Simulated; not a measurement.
# As2Mn2Ni2, a composed functional: a self-consistent calculation at fixed positions

Program: an electronic-structure code (development build), plane waves with its own PAW datasets. The cell is a known structure type with other elements put in, then strained and with its atoms displaced. It was generated, and needn't be a real material.

## Input

Lengths are in Å, energies in eV and positions fractional. Keys for the starting density, mixing and convergence are left out.

```yaml
crystal:
  lattice:
    - [1.810851, 3.192835, 0.01788]
    - [-1.832479, 3.205321, 0.037306]
    - [-0.043008, 0.07054, 7.958037]
  atoms:
    - { symbol: As, position: [0.351676, 0.317983, 0.252234] }
    - { symbol: As, position: [0.661385, 0.689458, 0.766837] }
    - { symbol: Mn, position: [0.344044, 0.321784, 0.731744] }
    - { symbol: Mn, position: [0.639889, 0.68655, 0.249599] }
    - { symbol: Ni, position: [0.035075, 0.970771, 0.000103] }
    - { symbol: Ni, position: [0.985126, 0.013158, 0.491755] }
kpoints:
  mp_grid: { grid: [4, 4, 1], shift: [0, 0, 0] }
magnetization:
  spin_polarized: false
scf:
  occupations: { method: fermi_dirac }
hamiltonian:
  pseudopotentials: { kind: paw }
  xc: { preset: r2scan0, exx: 0.085 }
basis:
  ecutwfc: 500
```

## Result

The hybrid ran on the mesh above. Its free energy and density were then corrected to a 6×6×3 mesh, by adding the change that an r2SCAN run showed between the two meshes.

- Free energy: -29216.6091 eV per cell, -4869.4349 eV per atom (its zero depends on the PAW datasets)
- Valence electrons: 96
- k-points at the start of the run: 10
- Spin: not polarised

Electrons near each atom are the smooth valence density's integral over a sphere (radii in Å: As 1.40, Mn 1.40, Ni 1.38). The spheres may overlap, only waves up to 11 Å⁻¹ are summed, and the values aren't ionic charges.

| Atom | Electrons |
|---|---|
| As 1 | 14.90 |
| As 2 | 14.84 |
| Mn 3 | 15.27 |
| Mn 4 | 15.39 |
| Ni 5 | 17.19 |
| Ni 6 | 17.22 |

Long-wave Fourier components of the smooth valence density, as the integral over the cell of the density times exp(-iG·r), in electrons:

| h k l | d, Å | Re | Im |
|---|---|---|---|
| 0 0 1 | 7.957 | -0.28 | -1.07 |
| 0 0 2 | 3.978 | -16.6 | 1.55 |
| 1 1 0 | 3.199 | 6.25 | 0.09 |
| 0 1 0 | 3.175 | 10.6 | 1.84 |
| 1 0 0 | 3.157 | 2.86 | -1.93 |
| 1 1 1 | 2.986 | -1.37 | -4.86 |
| 0 1 1 | 2.967 | 0.54 | 5.05 |
| 1 1 -1 | 2.950 | 1.40 | -0.43 |
| 1 0 -1 | 2.935 | -0.27 | -3.15 |
| 1 0 1 | 2.934 | 0.09 | -1.37 |
| 0 1 -1 | 2.931 | -0.55 | 6.48 |
| 0 0 3 | 2.652 | 0.81 | -1.02 |
| 1 1 2 | 2.514 | 45.9 | 0.46 |
| 0 1 2 | 2.503 | 35.5 | 2.24 |

This state isn't known to be the ground state. Spin polarisation was switched off, and a magnetic state may lie much lower.
